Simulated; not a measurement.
# Cl8SbI3, PBE: a self-consistent calculation at fixed positions

Program: an electronic-structure code (development build), plane waves with its own PAW datasets. The cell is disordered. It was generated, and needn't be a real material.

## Input

Lengths are in Å, energies in eV and positions fractional. Keys for the starting density, mixing and convergence are left out.

```yaml
crystal:
  lattice:
    - [6.645019, 0.18968, 0.563039]
    - [-0.215546, 6.977829, -0.103157]
    - [-1.384927, -1.065767, 8.171125]
  atoms:
    - { symbol: Cl, position: [0.836214, 0.070774, 0.53864] }
    - { symbol: Cl, position: [0.65801, 0.522349, 0.958466] }
    - { symbol: Cl, position: [0.896735, 0.596225, 0.691888] }
    - { symbol: Cl, position: [0.991917, 0.407736, 0.204298] }
    - { symbol: Cl, position: [0.197199, 0.671522, 0.468495] }
    - { symbol: Cl, position: [0.211244, 0.143749, 0.41013] }
    - { symbol: Sb, position: [0.333493, 0.194165, 0.003568] }
    - { symbol: I, position: [0.58832, 0.410466, 0.383836] }
    - { symbol: I, position: [0.541414, 0.857489, 0.241724] }
    - { symbol: I, position: [0.825325, 0.076938, 0.91938] }
    - { symbol: Cl, position: [0.030312, 0.820905, 0.171424] }
    - { symbol: Cl, position: [0.453232, 0.961403, 0.662055] }
kpoints:
  mp_grid: { grid: [3, 3, 3], shift: [0.5, 0.5, 0.5] }
magnetization:
  spin_polarized: false
scf:
  occupations: { method: fermi_dirac }
  lower_state_search: "off"
hamiltonian:
  pseudopotentials: { kind: paw }
  xc: pbe
basis:
  ecutwfc: 420
```

## Result

- Free energy: -37654.0961 eV per cell, -3137.8413 eV per atom (its zero depends on the PAW datasets)
- Energy extrapolated to zero smearing: -37653.8146 eV per cell
- Valence electrons: 122
- k-points at the start of the run: 14
- Spin: not polarised

Electrons near each atom are the smooth valence density's integral over a sphere (radii in Å: Cl 1.28, Sb 1.40, I 1.40). The spheres may overlap, only waves up to 11 Å⁻¹ are summed, and the values aren't ionic charges.

| Atom | Electrons |
|---|---|
| Cl 1 | 5.96 |
| Cl 2 | 5.98 |
| Cl 3 | 5.95 |
| Cl 4 | 5.97 |
| Cl 5 | 5.92 |
| Cl 6 | 5.94 |
| Sb 7 | 12.53 |
| I 8 | 14.79 |
| I 9 | 14.81 |
| I 10 | 14.81 |
| Cl 11 | 5.98 |
| Cl 12 | 5.98 |

Long-wave Fourier components of the smooth valence density, as its integral over the cell times exp(-iG·r), in electrons:

| h k l | d, Å | Re | Im |
|---|---|---|---|
| 0 0 1 | 8.246 | 3.82 | -20.4 |
| 0 1 0 | 6.915 | 13.2 | -9.45 |
| 1 0 0 | 6.646 | -12.4 | 13.6 |
| 0 1 -1 | 5.699 | 7.16 | -15.6 |
| 1 0 -1 | 5.411 | 11.0 | -8.75 |
| 0 1 1 | 4.972 | 16.9 | -2.92 |
| 1 0 1 | 4.966 | -2.04 | 16.5 |
| 1 -1 0 | 4.830 | 1.07 | -3.11 |
| 1 1 0 | 4.755 | -1.71 | -2.09 |
| 1 1 -1 | 4.432 | -1.33 | 0.55 |
| 1 -1 1 | 4.228 | 7.73 | 2.61 |
| 0 0 2 | 4.123 | 8.66 | 13.2 |
| 1 -1 -1 | 4.109 | 9.06 | 6.48 |
| 1 1 1 | 3.865 | -17.8 | 5.37 |

This state isn't known to be the ground state.
